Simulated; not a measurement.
# Tl4Ir2, PBE with spin-orbit coupling: a self-consistent calculation at fixed positions

Program: an electronic-structure code (development build), plane waves with its own PAW datasets. The cell is a known structure type with other elements put in, at an estimated volume. It was generated, and needn't be a real material.

## Input

Lengths are in Å, energies in eV and positions fractional. Keys for the starting density, mixing and convergence are left out.

```yaml
crystal:
  lattice:
    - [4.43311941, 0.0, 0.0]
    - [-2.21656021, 3.83919914, 0.0]
    - [0.0, 0.0, 10.85875698]
  atoms:
    - { symbol: Tl, position: [0.0, 0.0, 0.38] }
    - { symbol: Tl, position: [0.0, 0.0, 0.62] }
    - { symbol: Tl, position: [0.6667, 0.3333, 0.023] }
    - { symbol: Tl, position: [0.3333, 0.6667, 0.977] }
    - { symbol: Ir, position: [0.6667, 0.3333, 0.306], spin: 1, spin_axis: [1.0, 0.0, 0.0] }
    - { symbol: Ir, position: [0.3333, 0.6667, 0.694], spin: 1, spin_axis: [1.0, 0.0, 0.0] }
kpoints:
  mp_grid: { grid: [5, 5, 2], shift: [0.0, 0.0, 0.0] }
magnetization:
  noncollinear: true
  spin_orbit: true
scf:
  occupations: { method: cold, width: 0.0544 }
hamiltonian:
  pseudopotentials: { kind: paw_fr }
  xc: pbe
basis:
  ecutwfc: 420
```

## Result

- Free energy: -69846.4829 eV per cell, -11641.0805 eV per atom (its zero depends on the PAW datasets)
- Energy extrapolated to zero smearing: -69846.4845 eV per cell
- Valence electrons: 86
- k-points at the start of the run: 26
- Spin: spinor wavefunctions
- Total spin moment of the cell: about (0.3, 0.0, 0.0) μB

Electrons near each atom are the smooth valence density's integral over a sphere (radii in Å: Tl 1.40, Ir 1.40). The spheres may overlap, only waves up to 11 Å⁻¹ are summed, and the values aren't ionic charges. The spin moments are the program's own, under a smooth weight round each atom that overlaps its neighbours', so an atom can show some of a neighbour's spin and they needn't add up to the total.

| Atom | Electrons | Spin moment (x, y, z), μB |
|---|---|---|
| Tl 1 | 11.49 | 0.00, 0.00, 0.00 |
| Tl 2 | 11.49 | 0.00, 0.00, 0.00 |
| Tl 3 | 11.52 | 0.00, 0.00, 0.00 |
| Tl 4 | 11.52 | 0.00, 0.00, 0.00 |
| Ir 5 | 15.70 | 0.11, 0.00, 0.00 |
| Ir 6 | 15.70 | 0.11, 0.00, 0.00 |

Long-wave Fourier components of the smooth valence density, as its integral over the cell times exp(-iG·r), in electrons:

| h k l | d, Å | Re | Im |
|---|---|---|---|
| 0 0 1 | 10.859 | -4.85 | 0.00 |
| 0 0 2 | 5.429 | -0.52 | 0.00 |
| 0 1 0 | 3.839 | -3.54 | 0.00 |
| 1 -1 0 | 3.839 | -3.56 | 0.00 |
| 1 0 0 | 3.839 | -3.54 | 0.00 |
| 0 1 1 | 3.620 | -37.0 | 0.00 |
| 0 1 -1 | 3.620 | 4.93 | 0.00 |
| 1 -1 1 | 3.620 | -37.0 | 0.00 |
| 1 -1 -1 | 3.620 | 4.92 | 0.00 |
| 1 0 1 | 3.620 | 4.93 | 0.00 |
| 1 0 -1 | 3.620 | -37.0 | 0.00 |
| 0 0 3 | 3.620 | 45.7 | 0.00 |
| 0 1 2 | 3.135 | 9.94 | 0.00 |
| 0 1 -2 | 3.135 | -6.18 | 0.00 |

This state isn't known to be the ground state.
